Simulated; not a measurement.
# Mg2H2Tm6, PBE: a self-consistent calculation at fixed positions

Program: an electronic-structure code (development build), plane waves with its own PAW datasets. The cell is a known structure type with other elements put in, then strained and with its atoms displaced. It was generated, and needn't be a real material.

## Input

Lengths are in Å, energies in eV and positions fractional. Keys for the starting density, mixing and convergence are left out.

```yaml
crystal:
  lattice:
    - [2.931009, 5.07244, 0.214665]
    - [-3.01674, 5.121936, 0.200331]
    - [-2.974864, 1.946105, 5.613769]
  atoms:
    - { symbol: Mg, position: [0.366914, 0.285643, 0.077765] }
    - { symbol: Mg, position: [0.641628, 0.735607, 0.891023] }
    - { symbol: H, position: [0.160055, 0.681759, 0.462086] }
    - { symbol: H, position: [0.858462, 0.291187, 0.54039] }
    - { symbol: Tm, position: [0.565372, 0.2059, 0.738973] }
    - { symbol: Tm, position: [0.213363, 0.808939, 0.734658] }
    - { symbol: Tm, position: [0.966554, 0.483091, 0.727541] }
    - { symbol: Tm, position: [0.46064, 0.762518, 0.268296] }
    - { symbol: Tm, position: [0.798438, 0.147863, 0.277382] }
    - { symbol: Tm, position: [0.072036, 0.489025, 0.280519] }
kpoints:
  mp_grid: { grid: [4, 4, 3], shift: [0.0, 0.5, 0.5] }
magnetization:
  spin_polarized: true
scf:
  occupations: { method: fermi_dirac }
hamiltonian:
  pseudopotentials: { kind: paw }
  xc: pbe
basis:
  ecutwfc: 420
```

## Result

- Free energy: -81339.3763 eV per cell, -8133.9376 eV per atom (its zero depends on the PAW datasets)
- Energy extrapolated to zero smearing: -81338.7755 eV per cell
- Valence electrons: 160
- k-points at the start of the run: 24
- Spin: collinear
- Total spin moment of the cell: about 7.0 μB

Electrons near each atom are the smooth valence density's integral over a sphere (radii in Å: Mg 1.40, H 0.66, Tm 1.40). The spheres may overlap, only waves up to 11 Å⁻¹ are summed, and the values aren't ionic charges. The spin moments are the program's own, from other spheres that don't overlap.

| Atom | Electrons | Spin moment, μB |
|---|---|---|
| Mg 1 | 9.90 | -0.02 |
| Mg 2 | 9.83 | -0.01 |
| H 3 | 0.71 | -0.01 |
| H 4 | 0.70 | -0.01 |
| Tm 5 | 21.28 | 1.20 |
| Tm 6 | 21.23 | 1.25 |
| Tm 7 | 21.23 | 1.23 |
| Tm 8 | 21.18 | 1.25 |
| Tm 9 | 21.17 | 1.27 |
| Tm 10 | 21.19 | 1.25 |

Long-wave Fourier components of the smooth valence density, as its integral over the cell times exp(-iG·r), in electrons:

| h k l | d, Å | Re | Im |
|---|---|---|---|
| 0 0 1 | 5.538 | -2.74 | 1.95 |
| 0 1 1 | 4.989 | -2.27 | -0.53 |
| 1 0 0 | 4.935 | -0.11 | -1.60 |
| 1 1 0 | 4.755 | -3.22 | 6.12 |
| 1 1 1 | 4.501 | -17.8 | -0.68 |
| 0 1 0 | 4.321 | -15.8 | -0.03 |
| 1 0 -1 | 4.258 | -18.2 | -1.24 |
| 0 1 2 | 3.297 | -3.74 | -1.88 |
| 1 0 1 | 3.294 | -8.32 | -0.13 |
| 1 1 -1 | 3.096 | -0.95 | 2.36 |
| 1 -1 -1 | 2.974 | -33.1 | 6.44 |
| 1 2 1 | 2.967 | -29.4 | -6.59 |
| 2 1 0 | 2.923 | -22.0 | 2.97 |
| 1 1 2 | 2.890 | 0.42 | -2.12 |

This state isn't known to be the ground state. An open f shell has many self-consistent states, and a run often ends in a higher one.
